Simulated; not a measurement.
# Al6CuCe2, r2SCAN: a self-consistent calculation at fixed positions

Program: an electronic-structure code (development build), plane waves with its own PAW datasets. The cell is a slab in vacuum. It was generated, and needn't be a real material.

## Input

Lengths are in Å, energies in eV and positions fractional. Keys for the starting density, mixing and convergence are left out.

```yaml
crystal:
  lattice:
    - [5.707125, 0.0, 0.0]
    - [1.179843, 11.258988, 0.0]
    - [0.0, 0.0, 15.445993]
  atoms:
    - { symbol: Al, position: [0.96084, 0.209951, 0.054783] }
    - { symbol: Al, position: [0.280299, 0.042969, 0.107574] }
    - { symbol: Cu, position: [0.92328, 0.40232, 0.115086] }
    - { symbol: Al, position: [0.100841, 0.534486, 0.055976] }
    - { symbol: Al, position: [0.598895, 0.73275, 0.115955] }
    - { symbol: Ce, position: [0.775918, 0.945524, 0.07817] }
    - { symbol: Al, position: [0.025396, 0.721216, 0.124142] }
    - { symbol: Ce, position: [0.393347, 0.28856, 0.066277] }
    - { symbol: Al, position: [0.60289, 0.539167, 0.05931] }
kpoints:
  mp_grid: { grid: [3, 2, 1], shift: [0.5, 0.5, 0.0] }
magnetization:
  spin_polarized: false
scf:
  occupations: { method: fermi_dirac }
  lower_state_search: standard
hamiltonian:
  pseudopotentials: { kind: paw }
  xc: r2scan
basis:
  ecutwfc: 500
```

## Result

- Free energy: -23043.1043 eV per cell, -2560.3449 eV per atom (its zero depends on the PAW datasets)
- Energy extrapolated to zero smearing: -23042.8318 eV per cell
- Valence electrons: 61
- k-points at the start of the run: 3
- Spin: not polarised

Electrons near each atom are the smooth valence density's integral over a sphere (radii in Å: Al 1.40, Cu 1.40, Ce 1.40). The spheres may overlap, only waves up to 11 Å⁻¹ are summed, and the values aren't ionic charges.

| Atom | Electrons |
|---|---|
| Al 1 | 2.11 |
| Al 2 | 1.94 |
| Cu 3 | 18.71 |
| Al 4 | 2.31 |
| Al 5 | 2.11 |
| Ce 6 | 9.37 |
| Al 7 | 2.07 |
| Ce 8 | 9.34 |
| Al 9 | 2.03 |

Long-wave Fourier components of the smooth valence density, as its integral over the cell times exp(-iG·r), in electrons:

| h k l | d, Å | Re | Im |
|---|---|---|---|
| 0 0 1 | 15.446 | 49.0 | -31.2 |
| 0 1 0 | 11.259 | -10.3 | -14.5 |
| 0 1 1 | 9.098 | -14.4 | -5.55 |
| 0 1 -1 | 9.098 | -0.58 | -19.1 |
| 0 0 2 | 7.723 | 20.9 | -45.7 |
| 0 1 2 | 6.369 | -12.0 | 3.25 |
| 0 1 -2 | 6.369 | 10.7 | -16.1 |
| 1 0 0 | 5.676 | 12.1 | 10.6 |
| 0 2 0 | 5.630 | 4.63 | 21.1 |
| 1 0 1 | 5.328 | 15.1 | -0.72 |
| 1 0 -1 | 5.328 | 1.64 | 16.9 |
| 1 1 0 | 5.295 | -13.9 | -2.91 |
| 0 2 1 | 5.289 | 16.2 | 13.4 |
| 0 2 -1 | 5.289 | -9.26 | 19.7 |

This state isn't known to be the ground state.
